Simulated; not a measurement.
# Os2P4, HSE06: a self-consistent calculation at fixed positions

Program: an electronic-structure code (development build), plane waves with its own PAW datasets. The cell is strained, with displaced atoms. It was generated, and needn't be a real material.

## Input

Lengths are in Å, energies in eV and positions fractional. Keys for the starting density, mixing and convergence are left out.

```yaml
crystal:
  lattice:
    - [4.919283, -0.047088, 0.00281]
    - [-0.054398, 5.760733, 0.001914]
    - [0.001605, 0.000946, 2.905493]
  atoms:
    - { symbol: Os, position: [0.026443, 0.006864, 0.028171] }
    - { symbol: Os, position: [0.529867, 0.489174, 0.509749] }
    - { symbol: P, position: [0.152654, 0.402304, 0.999938] }
    - { symbol: P, position: [0.816089, 0.63575, 0.991414] }
    - { symbol: P, position: [0.682183, 0.147418, 0.477366] }
    - { symbol: P, position: [0.298137, 0.898603, 0.505515] }
kpoints:
  mp_grid: { grid: [2, 2, 4], shift: [0, 0, 0] }
magnetization:
  spin_polarized: false
scf:
  occupations: { method: fermi_dirac }
hamiltonian:
  pseudopotentials: { kind: paw }
  xc: hse06
basis:
  ecutwfc: 420
```

## Result

The hybrid ran on the mesh above. Its free energy and density were then corrected to a 4×3×6 mesh, by adding the change that a PBE run showed between the two meshes.

- Free energy: -25797.4342 eV per cell, -4299.5724 eV per atom (its zero depends on the PAW datasets)
- Valence electrons: 52
- k-points at the start of the run: 12
- Spin: not polarised

Electrons near each atom are the smooth valence density's integral over a sphere (radii in Å: Os 1.40, P 1.39). The spheres may overlap, only waves up to 11 Å⁻¹ are summed, and the values aren't ionic charges.

| Atom | Electrons |
|---|---|
| Os 1 | 15.95 |
| Os 2 | 15.76 |
| P 3 | 5.12 |
| P 4 | 5.66 |
| P 5 | 5.36 |
| P 6 | 5.81 |

Long-wave Fourier components of the smooth valence density, as the integral over the cell of the density times exp(-iG·r), in electrons:

| h k l | d, Å | Re | Im |
|---|---|---|---|
| 0 1 0 | 5.760 | -0.20 | -1.60 |
| 1 0 0 | 4.919 | 0.92 | 0.42 |
| 1 -1 0 | 3.776 | 18.2 | -5.02 |
| 1 1 0 | 3.706 | 18.8 | -3.74 |
| 0 0 1 | 2.905 | -0.12 | -1.13 |
| 0 2 0 | 2.880 | 17.6 | 0.42 |
| 0 1 1 | 2.595 | 11.6 | -1.32 |
| 0 1 -1 | 2.593 | 12.1 | 2.65 |
| 1 -2 0 | 2.506 | -2.98 | 0.52 |
| 1 0 1 | 2.503 | 16.2 | -4.17 |
| 1 0 -1 | 2.500 | 16.5 | -0.77 |
| 1 2 0 | 2.465 | 3.32 | -2.05 |
| 2 0 0 | 2.459 | 10.8 | -5.43 |
| 1 -1 1 | 2.303 | 1.83 | 0.59 |

This state isn't known to be the ground state.
